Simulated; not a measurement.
# RbF3V, PBE: a self-consistent calculation at fixed positions

Program: an electronic-structure code (development build), plane waves with its own PAW datasets. The cell is strained, with displaced atoms. It was generated, and needn't be a real material.

## Input

Lengths are in Å, energies in eV and positions fractional. Keys for the starting density, mixing and convergence are left out.

```yaml
crystal:
  lattice:
    - [4.160004, -0.042325, 0.000441]
    - [-0.042325, 4.273789, 0.083312]
    - [0.000441, 0.083312, 4.26532]
  atoms:
    - { symbol: Rb, position: [0.999964, 0.99629, 0.009318] }
    - { symbol: F, position: [0.490825, 0.501861, 0.998725] }
    - { symbol: F, position: [0.994684, 0.514691, 0.495576] }
    - { symbol: F, position: [0.504179, 0.988431, 0.492725] }
    - { symbol: V, position: [0.503197, 0.491588, 0.50335] }
kpoints:
  mp_grid: { grid: [4, 4, 4], shift: [0.0, 0.5, 0.5] }
magnetization:
  spin_polarized: false
scf:
  occupations: { method: fermi_dirac }
  lower_state_search: "off"
hamiltonian:
  pseudopotentials: { kind: paw }
  xc: pbe
basis:
  ecutwfc: 420
```

## Result

- Free energy: -8608.0705 eV per cell, -1721.6141 eV per atom (its zero depends on the PAW datasets)
- Energy extrapolated to zero smearing: -8607.9473 eV per cell
- Valence electrons: 43
- k-points at the start of the run: 32
- Spin: not polarised

Electrons near each atom are the smooth valence density's integral over a sphere (radii in Å: Rb 1.40, F 0.96, V 1.40). The spheres may overlap, only waves up to 11 Å⁻¹ are summed, and the values aren't ionic charges.

| Atom | Electrons |
|---|---|
| Rb 1 | 7.48 |
| F 2 | 6.70 |
| F 3 | 6.72 |
| F 4 | 6.70 |
| V 5 | 12.14 |

Long-wave Fourier components of the smooth valence density, as its integral over the cell times exp(-iG·r), in electrons:

| h k l | d, Å | Re | Im |
|---|---|---|---|
| 0 1 0 | 4.271 | -10.4 | 0.71 |
| 0 0 1 | 4.263 | -10.5 | -0.54 |
| 1 0 0 | 4.159 | -10.4 | 0.21 |
| 0 1 1 | 3.078 | 7.25 | -0.88 |
| 1 -1 0 | 3.010 | 7.09 | -0.48 |
| 1 0 1 | 2.978 | 6.98 | -1.18 |
| 1 0 -1 | 2.976 | 6.95 | -0.45 |
| 0 1 -1 | 2.960 | 6.82 | 0.25 |
| 1 1 0 | 2.950 | 6.89 | 0.68 |
| 1 -1 -1 | 2.491 | 10.4 | 0.56 |
| 1 1 1 | 2.458 | 10.3 | 0.37 |
| 1 -1 1 | 2.428 | 10.2 | 1.28 |
| 1 1 -1 | 2.395 | 10.1 | -0.37 |
| 0 2 0 | 2.135 | 21.1 | 0.51 |

This state isn't known to be the ground state.
